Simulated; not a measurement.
# Ga4Sr4Be4, a composed functional: a self-consistent calculation at fixed positions

Program: an electronic-structure code (development build), plane waves with its own PAW datasets. The cell is a known structure type with other elements put in, at an estimated volume, with no exact symmetry. It was generated, and needn't be a real material.

## Input

Lengths are in Å, energies in eV and positions fractional. Keys for the starting density, mixing and convergence are left out.

```yaml
crystal:
  lattice:
    - [3.90508966, 0.04052124, 0.08113015]
    - [-1.91745272, 3.58603703, -0.01129658]
    - [0.33264937, 0.13857435, 17.1458669]
  atoms:
    - { symbol: Ga, position: [0.340917, 0.663209, 0.161464] }
    - { symbol: Ga, position: [0.680498, 0.346853, 0.662591] }
    - { symbol: Ga, position: [0.320154, 0.661502, 0.336076] }
    - { symbol: Ga, position: [0.663847, 0.339708, 0.837227] }
    - { symbol: Sr, position: [0.984914, 0.992156, 0.997316] }
    - { symbol: Sr, position: [0.007951, 0.002266, 0.500239] }
    - { symbol: Be, position: [0.338101, 0.663557, 0.615071] }
    - { symbol: Be, position: [0.672428, 0.342476, 0.115187] }
    - { symbol: Be, position: [0.338542, 0.670013, 0.882215] }
    - { symbol: Be, position: [0.665795, 0.325733, 0.381754] }
    - { symbol: Sr, position: [0.992217, 0.989346, 0.250608] }
    - { symbol: Sr, position: [0.005, 0.990758, 0.751618] }
kpoints:
  mp_grid: { grid: [5, 5, 1], shift: [0.0, 0.0, 0.0] }
magnetization:
  spin_polarized: false
scf:
  occupations: { method: methfessel_paxton, width: 0.057 }
  lower_state_search: "off"
hamiltonian:
  pseudopotentials: { kind: paw }
  xc: { exchange: { rpw86: 0.19, slater: 0.81 }, correlation: lda }
basis:
  ecutwfc: 420
```

## Result

- Free energy: -29206.1386 eV per cell, -2433.8449 eV per atom (its zero depends on the PAW datasets)
- Energy extrapolated to zero smearing: -29206.1378 eV per cell
- Valence electrons: 100
- k-points at the start of the run: 13
- Spin: not polarised

Electrons near each atom are the smooth valence density's integral over a sphere (radii in Å: Ga 1.40, Sr 1.40, Be 1.31). The spheres may overlap, only waves up to 11 Å⁻¹ are summed, and the values aren't ionic charges.

| Atom | Electrons |
|---|---|
| Ga 1 | 12.20 |
| Ga 2 | 12.20 |
| Ga 3 | 12.23 |
| Ga 4 | 12.23 |
| Sr 5 | 8.09 |
| Sr 6 | 8.09 |
| Be 7 | 1.72 |
| Be 8 | 1.71 |
| Be 9 | 1.75 |
| Be 10 | 1.72 |
| Sr 11 | 8.37 |
| Sr 12 | 8.36 |

Long-wave Fourier components of the smooth valence density, as its integral over the cell times exp(-iG·r), in electrons:

| h k l | d, Å | Re | Im |
|---|---|---|---|
| 0 0 1 | 17.134 | 0.22 | 0.17 |
| 0 0 2 | 8.567 | -21.9 | 0.35 |
| 0 0 3 | 5.711 | -0.11 | 0.46 |
| 0 0 4 | 4.283 | -3.50 | -0.56 |
| 0 1 0 | 3.605 | -0.70 | 1.32 |
| 0 1 1 | 3.539 | 26.8 | -0.01 |
| 0 1 -1 | 3.517 | -26.4 | 0.81 |
| 1 0 0 | 3.461 | 1.41 | 0.54 |
| 0 0 5 | 3.427 | -0.50 | 0.49 |
| 1 0 1 | 3.421 | -28.1 | 1.05 |
| 1 -1 0 | 3.404 | 1.09 | -0.68 |
| 1 0 -1 | 3.364 | 25.8 | 0.45 |
| 1 -1 1 | 3.357 | 28.3 | 1.03 |
| 0 1 2 | 3.342 | 9.61 | 0.09 |

This state isn't known to be the ground state.
